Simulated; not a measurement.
# Nb5Y, r2SCAN: a self-consistent calculation at fixed positions

Program: an electronic-structure code (development build), plane waves with its own PAW datasets. The cell is a known structure type with other elements put in, at an estimated volume. It was generated, and needn't be a real material.

## Input

Lengths are in Å, energies in eV and positions fractional. Keys for the starting density, mixing and convergence are left out.

```yaml
crystal:
  lattice:
    - [2.6554613, 4.59939011, 0.0]
    - [-2.6554613, 4.59939011, 0.0]
    - [0.0, 0.0, 4.33144984]
  atoms:
    - { symbol: Nb, position: [0.5, 0.5, 0.5] }
    - { symbol: Nb, position: [0.5, 0.0, 0.5] }
    - { symbol: Nb, position: [0.0, 0.5, 0.5] }
    - { symbol: Nb, position: [0.3333, 0.3334, 0.0] }
    - { symbol: Nb, position: [0.6666, 0.6667, 0.0] }
    - { symbol: "Y", position: [0.0, 0.0, 0.0] }
kpoints:
  mp_grid: { grid: [4, 4, 4], shift: [0.0, 0.0, 0.0] }
magnetization:
  spin_polarized: false
scf:
  occupations: { method: fermi_dirac }
  lower_state_search: "off"
hamiltonian:
  pseudopotentials: { kind: paw }
  xc: r2scan
basis:
  ecutwfc: 500
```

## Result

- Free energy: -26674.0792 eV per cell, -4445.6799 eV per atom (its zero depends on the PAW datasets)
- Energy extrapolated to zero smearing: -26673.9446 eV per cell
- Valence electrons: 76
- k-points at the start of the run: 21
- Spin: not polarised

Electrons near each atom are the smooth valence density's integral over a sphere (radii in Å: Nb 1.40, Y 1.40). The spheres may overlap, only waves up to 11 Å⁻¹ are summed, and the values aren't ionic charges.

| Atom | Electrons |
|---|---|
| Nb 1 | 11.99 |
| Nb 2 | 11.99 |
| Nb 3 | 11.99 |
| Nb 4 | 11.93 |
| Nb 5 | 11.93 |
| Y 6 | 9.02 |

Long-wave Fourier components of the smooth valence density, as its integral over the cell times exp(-iG·r), in electrons:

| h k l | d, Å | Re | Im |
|---|---|---|---|
| 0 1 0 | 4.599 | -11.7 | 0.00 |
| 1 0 0 | 4.599 | -11.7 | 0.00 |
| 1 1 0 | 4.599 | -11.7 | 0.00 |
| 0 0 1 | 4.331 | -1.91 | 0.00 |
| 0 1 1 | 3.153 | 5.56 | 0.00 |
| 0 1 -1 | 3.153 | 5.56 | 0.00 |
| 1 0 1 | 3.153 | 5.56 | 0.00 |
| 1 0 -1 | 3.153 | 5.56 | 0.00 |
| 1 1 1 | 3.153 | 5.57 | 0.00 |
| 1 1 -1 | 3.153 | 5.57 | 0.00 |
| 1 -1 0 | 2.655 | 10.4 | 0.01 |
| 1 2 0 | 2.655 | 10.4 | 0.00 |
| 2 1 0 | 2.655 | 10.4 | 0.00 |
| 0 2 0 | 2.300 | 13.2 | 0.00 |

This state isn't known to be the ground state.
